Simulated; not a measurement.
# CuAl7P8, r2SCAN +U: a self-consistent calculation at fixed positions

Program: an electronic-structure code (development build), plane waves with its own PAW datasets. The cell is a crystal's, with a point defect. It was generated, and needn't be a real material.

## Input

Lengths are in Å, energies in eV and positions fractional. Keys for the starting density, mixing and convergence are left out.

```yaml
crystal:
  lattice:
    - [0.0, 5.41835807, 5.41835807]
    - [5.41835807, 0.0, 5.41835807]
    - [5.41835807, 5.41835807, 0.0]
  atoms:
    - { symbol: Cu, position: [0.0, 0.0, 0.0], spin: 2.0 }
    - { symbol: Al, position: [0.0, 0.0, 0.5] }
    - { symbol: Al, position: [0.0, 0.5, 0.0] }
    - { symbol: Al, position: [0.0, 0.5, 0.5] }
    - { symbol: Al, position: [0.5, 0.0, 0.0] }
    - { symbol: Al, position: [0.5, 0.0, 0.5] }
    - { symbol: Al, position: [0.5, 0.5, 0.0] }
    - { symbol: Al, position: [0.5, 0.5, 0.5] }
    - { symbol: P, position: [0.125, 0.125, 0.125] }
    - { symbol: P, position: [0.125, 0.125, 0.625] }
    - { symbol: P, position: [0.125, 0.625, 0.125] }
    - { symbol: P, position: [0.125, 0.625, 0.625] }
    - { symbol: P, position: [0.625, 0.125, 0.125] }
    - { symbol: P, position: [0.625, 0.125, 0.625] }
    - { symbol: P, position: [0.625, 0.625, 0.125] }
    - { symbol: P, position: [0.625, 0.625, 0.625] }
kpoints:
  mp_grid: { grid: [3, 3, 3], shift: [0.0, 0.0, 0.0] }
magnetization:
  spin_polarized: true
scf:
  occupations: { method: fermi_dirac, width: 0.0204 }
hamiltonian:
  pseudopotentials: { kind: paw }
  xc: r2scan
  hubbard:
    projectors: all-electron-ortho-atomic
    sites: [{ species: Cu, l: d, u_eff: 2.34 }]
basis:
  ecutwfc: 500
```

## Result

- Free energy: -16496.1116 eV per cell, -1031.0070 eV per atom (its zero depends on the PAW datasets)
- Energy extrapolated to zero smearing: -16496.1070 eV per cell
- Valence electrons: 80
- k-points at the start of the run: 4
- Spin: collinear
- Total spin moment of the cell: about 0.2 μB

Electrons near each atom are the smooth valence density's integral over a sphere (radii in Å: Cu 1.40, Al 1.40, P 1.39). The spheres may overlap, only waves up to 11 Å⁻¹ are summed, and the values aren't ionic charges. The spin moments are the program's own, from other spheres that don't overlap.

| Atom | Electrons | Spin moment, μB |
|---|---|---|
| Cu 1 | 18.69 | 0.04 |
| Al 2 | 2.37 | 0.00 |
| Al 3 | 2.37 | 0.00 |
| Al 4 | 2.37 | 0.00 |
| Al 5 | 2.37 | 0.00 |
| Al 6 | 2.37 | 0.00 |
| Al 7 | 2.37 | 0.00 |
| Al 8 | 2.37 | 0.00 |
| P 9 | 4.71 | 0.02 |
| P 10 | 4.71 | 0.02 |
| P 11 | 4.71 | 0.02 |
| P 12 | 4.83 | 0.00 |
| P 13 | 4.71 | 0.02 |
| P 14 | 4.83 | 0.00 |
| P 15 | 4.83 | 0.00 |
| P 16 | 4.83 | 0.00 |

Eigenvalues of the Hubbard occupation matrices (spin up; spin down):

- Cu 1 3d: 0.96 0.96 0.96 0.99 0.99; 0.95 0.95 0.95 0.99 0.99

Long-wave Fourier components of the smooth valence density, as its integral over the cell times exp(-iG·r), in electrons:

| h k l | d, Å | Re | Im |
|---|---|---|---|
| 0 0 1 | 6.257 | 15.7 | 0.00 |
| 0 1 0 | 6.257 | 15.7 | 0.00 |
| 1 0 0 | 6.257 | 15.7 | 0.00 |
| 1 1 1 | 6.257 | 15.7 | 0.00 |
| 0 1 1 | 5.418 | 15.5 | 0.00 |
| 1 0 1 | 5.418 | 15.5 | 0.00 |
| 1 1 0 | 5.418 | 15.5 | 0.00 |
| 0 1 -1 | 3.831 | 15.0 | 0.00 |
| 1 0 -1 | 3.831 | 15.0 | 0.00 |
| 1 1 2 | 3.831 | 15.0 | 0.00 |
| 1 2 1 | 3.831 | 15.0 | 0.00 |
| 1 -1 0 | 3.831 | 15.0 | 0.00 |
| 2 1 1 | 3.831 | 15.0 | 0.00 |
| 0 1 2 | 3.267 | 14.5 | 0.09 |

This state isn't known to be the ground state.
